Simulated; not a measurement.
# B2BiCuO8, r2SCAN with spin-orbit coupling: a self-consistent calculation at fixed positions

Program: an electronic-structure code (development build), plane waves with its own PAW datasets. The cell is a known structure type with other elements put in, at an estimated volume, with no exact symmetry. It was generated, and needn't be a real material.

## Input

Lengths are in Å, energies in eV and positions fractional. Keys for the starting density, mixing and convergence are left out.

```yaml
crystal:
  lattice:
    - [5.701907, 0.0, 0.0]
    - [-1.979258, 5.356366, 0.0]
    - [-0.152526, -1.969524, 4.263973]
  atoms:
    - { symbol: B, position: [0.0449, 0.6198, 0.3987] }
    - { symbol: B, position: [0.3816, 0.5812, 0.8943] }
    - { symbol: Bi, position: [0.7119, 0.0995, 0.6489] }
    - { symbol: Cu, position: [0.2125, 0.1007, 0.1463] }
    - { symbol: O, position: [0.167, 0.794, 0.186] }
    - { symbol: O, position: [0.943, 0.847, 0.621] }
    - { symbol: O, position: [0.796, 0.367, 0.119] }
    - { symbol: O, position: [0.204, 0.392, 0.102] }
    - { symbol: O, position: [0.497, 0.365, 0.647] }
    - { symbol: O, position: [0.66, 0.815, 0.096] }
    - { symbol: O, position: [0.047, 0.411, 0.617] }
    - { symbol: O, position: [0.371, 0.792, 0.685] }
kpoints:
  mp_grid: { grid: [4, 4, 4], shift: [0.0, 0.0, 0.5] }
magnetization:
  noncollinear: true
  spin_orbit: true
scf:
  occupations: { method: fermi_dirac, width: 0.0156 }
hamiltonian:
  pseudopotentials: { kind: paw_fr }
  xc: r2scan
basis:
  ecutwfc: 500
```

## Result

- Free energy: -23851.3886 eV per cell, -1987.6157 eV per atom (its zero depends on the PAW datasets)
- Energy extrapolated to zero smearing: -23851.3835 eV per cell
- Valence electrons: 88
- k-points at the start of the run: 32
- Spin: spinor wavefunctions, with every site's spin moment under 0.01 μB

Electrons near each atom are the smooth valence density's integral over a sphere (radii in Å: B 1.15, Bi 1.40, Cu 1.40, O 0.95). The spheres may overlap, only waves up to 11 Å⁻¹ are summed, and the values aren't ionic charges.

| Atom | Electrons |
|---|---|
| B 1 | 3.01 |
| B 2 | 2.82 |
| Bi 3 | 12.74 |
| Cu 4 | 19.00 |
| O 5 | 5.63 |
| O 6 | 5.58 |
| O 7 | 5.60 |
| O 8 | 5.60 |
| O 9 | 5.54 |
| O 10 | 5.50 |
| O 11 | 5.57 |
| O 12 | 5.57 |

Long-wave Fourier components of the smooth valence density, as its integral over the cell times exp(-iG·r), in electrons:

| h k l | d, Å | Re | Im |
|---|---|---|---|
| 1 0 0 | 5.251 | 5.70 | -11.0 |
| 0 1 0 | 4.863 | 11.5 | -8.63 |
| 1 -1 0 | 4.559 | -0.17 | -0.12 |
| 0 0 1 | 4.264 | 5.12 | -2.94 |
| 0 1 -1 | 4.194 | 4.40 | 1.21 |
| 1 0 -1 | 3.669 | 16.9 | -2.86 |
| 1 -1 1 | 3.543 | -2.38 | -14.5 |
| 1 1 -1 | 3.063 | 10.6 | -25.9 |
| 1 0 1 | 3.039 | -14.9 | -19.1 |
| 1 1 0 | 3.029 | -1.60 | -3.19 |
| 2 -1 0 | 2.812 | -10.0 | -16.3 |
| 1 -1 -1 | 2.811 | 20.3 | 6.44 |
| 1 -2 1 | 2.715 | 10.5 | -17.1 |
| 0 1 1 | 2.695 | -0.39 | -7.20 |

A later search on this cell and these settings reached a lower state, so the state above isn't the ground state.
